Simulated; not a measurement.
# Cu2CaS2Ag2Sc2O4, a composed functional: a self-consistent calculation at fixed positions

Program: an electronic-structure code (development build), plane waves with its own PAW datasets. The cell is a stack of two films. It was generated, and needn't be a real material.

## Input

Lengths are in Å, energies in eV and positions fractional. Keys for the starting density, mixing and convergence are left out.

```yaml
crystal:
  lattice:
    - [3.591305, 0.0104, 0.010837]
    - [1.786645, -3.054865, 0.008019]
    - [0.056316, -0.015605, 19.178199]
  atoms:
    - { symbol: Cu, position: [0.653253, 0.688816, 0.121336], spin: -2.0 }
    - { symbol: Cu, position: [0.04021, 0.051141, 0.215614], spin: 2.0 }
    - { symbol: Ca, position: [0.371551, 0.333536, 0.365607] }
    - { symbol: S, position: [0.677504, 0.674559, 0.262109] }
    - { symbol: S, position: [0.085956, 0.938025, 0.052078] }
    - { symbol: Ag, position: [0.409595, 0.090795, 0.748613] }
    - { symbol: Ag, position: [0.708154, 0.360922, 0.47421] }
    - { symbol: Sc, position: [0.052387, 0.77728, 0.631915] }
    - { symbol: Sc, position: [0.077876, 0.721153, 0.877751] }
    - { symbol: O, position: [0.397195, 0.0066, 0.658655] }
    - { symbol: O, position: [0.752077, 0.397051, 0.935797] }
    - { symbol: O, position: [0.398248, 0.004271, 0.852585] }
    - { symbol: O, position: [0.727857, 0.425181, 0.571106] }
kpoints:
  mp_grid: { grid: [6, 6, 1], shift: [0.5, 0.5, 0.0] }
magnetization:
  spin_polarized: true
scf:
  occupations: { method: methfessel_paxton, width: 0.1277 }
  lower_state_search: "off"
hamiltonian:
  pseudopotentials: { kind: paw }
  xc: { exchange: pbe, correlation: lyp }
basis:
  ecutwfc: 420
```

## Result

- Free energy: -38599.9586 eV per cell, -2969.2276 eV per atom (its zero depends on the PAW datasets)
- Valence electrons: 144
- Spin: collinear
- Total spin moment of the cell: about -0.5 μB

Electrons near each atom are the smooth valence density's integral over a sphere (radii in Å: Cu 1.40, Ca 1.40, S 1.32, Ag 1.40, Sc 1.40, O 0.95). The spheres may overlap, only waves up to 11 Å⁻¹ are summed, and the values aren't ionic charges. The spin moments are the program's own, from other spheres that don't overlap.

| Atom | Electrons | Spin moment, μB |
|---|---|---|
| Cu 1 | 18.46 | -0.07 |
| Cu 2 | 18.90 | -0.02 |
| Ca 3 | 8.66 | 0.00 |
| S 4 | 5.67 | -0.01 |
| S 5 | 5.07 | -0.11 |
| Ag 6 | 18.77 | 0.00 |
| Ag 7 | 18.37 | 0.00 |
| Sc 8 | 9.91 | 0.00 |
| Sc 9 | 9.79 | 0.01 |
| O 10 | 5.94 | 0.00 |
| O 11 | 5.50 | -0.22 |
| O 12 | 5.75 | -0.02 |
| O 13 | 5.70 | 0.00 |

Long-wave Fourier components of the smooth valence density, as its integral over the cell times exp(-iG·r), in electrons:

| h k l | d, Å | Re | Im |
|---|---|---|---|
| 0 0 1 | 19.178 | -1.45 | -0.64 |
| 0 0 2 | 9.589 | -15.6 | -14.0 |
| 0 0 3 | 6.393 | -24.0 | -1.93 |
| 0 0 4 | 4.795 | -5.54 | 17.6 |
| 0 0 5 | 3.836 | -10.0 | -7.29 |
| 0 0 6 | 3.196 | -12.6 | 3.13 |
| 1 0 0 | 3.105 | -7.50 | 9.48 |
| 1 1 0 | 3.090 | 5.38 | -23.9 |
| 1 0 1 | 3.067 | 22.5 | -16.6 |
| 1 0 -1 | 3.063 | -11.3 | 8.93 |
| 0 1 0 | 3.060 | 10.6 | -1.88 |
| 1 1 1 | 3.053 | -28.0 | -28.2 |
| 1 1 -1 | 3.047 | 4.73 | 10.8 |
| 0 1 1 | 3.023 | 12.6 | 31.1 |

This state isn't known to be the ground state.
